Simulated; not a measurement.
# O6W2, r2SCAN with spin-orbit coupling: a self-consistent calculation at fixed positions

Program: an electronic-structure code (development build), plane waves with its own PAW datasets. The cell is strained, with displaced atoms. It was generated, and needn't be a real material.

## Input

Lengths are in Å, energies in eV and positions fractional. Keys for the starting density, mixing and convergence are left out.

```yaml
crystal:
  lattice:
    - [5.55769893, -0.00651075, -0.00699214]
    - [-0.00651075, 5.56397776, -0.00461587]
    - [-0.00471133, -0.00311019, 3.74586197]
  atoms:
    - { symbol: O, position: [0.24459826, 0.23771956, 0.47482904] }
    - { symbol: O, position: [0.74011105, 0.75107352, 0.50741501] }
    - { symbol: W, position: [0.2373415, 0.25746371, 0.94673001], spin: 1, spin_axis: [-0.00126, -0.00083, 1.0] }
    - { symbol: W, position: [0.75488997, 0.73478313, 0.05474345], spin: 1, spin_axis: [-0.00126, -0.00083, 1.0] }
    - { symbol: O, position: [0.99207949, 0.01618259, 0.01461523] }
    - { symbol: O, position: [0.51160848, 0.00433561, 0.97632565] }
    - { symbol: O, position: [0.47715808, 0.49343789, 0.01066083] }
    - { symbol: O, position: [0.0006995, 0.48846567, 0.01674173] }
kpoints:
  mp_grid: { grid: [3, 3, 5], shift: [0.5, 0.0, 0.5] }
magnetization:
  noncollinear: true
  spin_orbit: true
scf:
  occupations: { method: gaussian, width: 0.0108 }
hamiltonian:
  pseudopotentials: { kind: paw_fr }
  xc: r2scan
basis:
  ecutwfc: 500
```

## Result

- Free energy: -24158.5860 eV per cell, -3019.8233 eV per atom (its zero depends on the PAW datasets)
- Energy extrapolated to zero smearing: -24158.5860 eV per cell
- Valence electrons: 64
- k-points at the start of the run: 45
- Spin: spinor wavefunctions, with every site's spin moment under 0.01 μB

Electrons near each atom are the smooth valence density's integral over a sphere (radii in Å: O 0.95, W 1.40). The spheres may overlap, only waves up to 11 Å⁻¹ are summed, and the values aren't ionic charges.

| Atom | Electrons |
|---|---|
| O 1 | 5.89 |
| O 2 | 5.92 |
| W 3 | 13.50 |
| W 4 | 13.16 |
| O 5 | 5.73 |
| O 6 | 5.65 |
| O 7 | 5.76 |
| O 8 | 5.83 |

Long-wave Fourier components of the smooth valence density, as the integral over the cell of the density times exp(-iG·r), in electrons:

| h k l | d, Å | Re | Im |
|---|---|---|---|
| 0 1 0 | 5.564 | -0.99 | -1.44 |
| 1 0 0 | 5.558 | 1.04 | -0.17 |
| 1 -1 0 | 3.937 | 27.8 | 2.09 |
| 1 1 0 | 3.928 | -27.9 | -0.86 |
| 0 0 1 | 3.746 | 26.2 | -1.23 |
| 1 0 -1 | 3.110 | -2.98 | 1.04 |
| 0 1 -1 | 3.110 | -5.34 | -2.30 |
| 0 1 1 | 3.105 | 2.53 | -0.06 |
| 1 0 1 | 3.103 | 4.89 | -1.34 |
| 0 2 0 | 2.782 | -4.36 | -1.32 |
| 2 0 0 | 2.779 | -4.50 | -0.47 |
| 1 1 -1 | 2.715 | -3.33 | 1.08 |
| 1 -1 -1 | 2.715 | 3.90 | 2.84 |
| 1 -1 1 | 2.713 | 2.93 | 0.11 |

This state isn't known to be the ground state.
